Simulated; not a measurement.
# LuFe2O4, PBE +U: a self-consistent calculation at fixed positions

Program: an electronic-structure code (development build), plane waves with its own PAW datasets. The cell is strained, with displaced atoms. It was generated, and needn't be a real material.

## Input

Lengths are in Å, energies in eV and positions fractional. Keys for the starting density, mixing and convergence are left out.

```yaml
crystal:
  lattice:
    - [3.441376, 0.066842, 0.03519]
    - [-1.662801, 3.054361, 0.00335]
    - [0.047596, -1.999284, 8.663905]
  atoms:
    - { symbol: Lu, position: [0.032771, 0.007702, 0.993138] }
    - { symbol: Fe, position: [0.267454, 0.425303, 0.643311] }
    - { symbol: Fe, position: [0.845802, 0.56157, 0.340444] }
    - { symbol: O, position: [0.098713, 0.247536, 0.389426] }
    - { symbol: O, position: [0.854583, 0.761352, 0.643346] }
    - { symbol: O, position: [0.28255, 0.571211, 0.868298] }
    - { symbol: O, position: [0.722637, 0.416548, 0.118234] }
kpoints:
  mp_grid: { grid: [6, 6, 2], shift: [0.0, 0.5, 0.0] }
magnetization:
  spin_polarized: true
scf:
  occupations: { method: gaussian, width: 0.017 }
hamiltonian:
  pseudopotentials: { kind: paw }
  xc: pbe
  hubbard:
    projectors: all-electron-ortho-atomic
    sites: [{ species: Fe, l: d, u: 7.0, j: 0.9 }]
basis:
  ecutwfc: 420
```

## Result

- Free energy: -25961.9883 eV per cell, -3708.8555 eV per atom (its zero depends on the PAW datasets)
- Energy extrapolated to zero smearing: -25961.9883 eV per cell
- Valence electrons: 81
- k-points at the start of the run: 36
- Spin: collinear
- Total spin moment of the cell: about 1.0 μB

Electrons near each atom are the smooth valence density's integral over a sphere (radii in Å: Lu 1.40, Fe 1.40, O 0.95). The spheres may overlap, only waves up to 11 Å⁻¹ are summed, and the values aren't ionic charges. The spin moments are the program's own, from other spheres that don't overlap.

| Atom | Electrons | Spin moment, μB |
|---|---|---|
| Lu 1 | 22.99 | 0.00 |
| Fe 2 | 15.57 | 3.75 |
| Fe 3 | 15.80 | -3.11 |
| O 4 | 5.72 | 0.01 |
| O 5 | 5.72 | 0.25 |
| O 6 | 5.74 | 0.12 |
| O 7 | 5.73 | -0.01 |

Long-wave Fourier components of the smooth valence density, as its integral over the cell times exp(-iG·r), in electrons:

| h k l | d, Å | Re | Im |
|---|---|---|---|
| 0 0 1 | 8.676 | 6.15 | 1.20 |
| 0 0 2 | 4.338 | 11.5 | 1.18 |
| 0 1 -1 | 3.060 | 25.2 | -1.37 |
| 1 0 0 | 3.042 | 27.0 | -4.26 |
| 0 1 0 | 3.011 | -11.0 | -1.91 |
| 1 0 -1 | 2.957 | -10.0 | 4.31 |
| 1 -1 0 | 2.934 | 24.2 | -3.14 |
| 0 0 3 | 2.892 | 37.4 | 2.50 |
| 1 -1 1 | 2.890 | -10.1 | 5.04 |
| 1 0 1 | 2.790 | 25.7 | -7.20 |
| 0 1 -2 | 2.774 | 26.6 | -4.69 |
| 1 -1 -1 | 2.681 | 24.9 | -12.1 |
| 0 1 1 | 2.670 | 19.9 | 1.82 |
| 1 0 -2 | 2.607 | 17.0 | -13.4 |

This state isn't known to be the ground state.
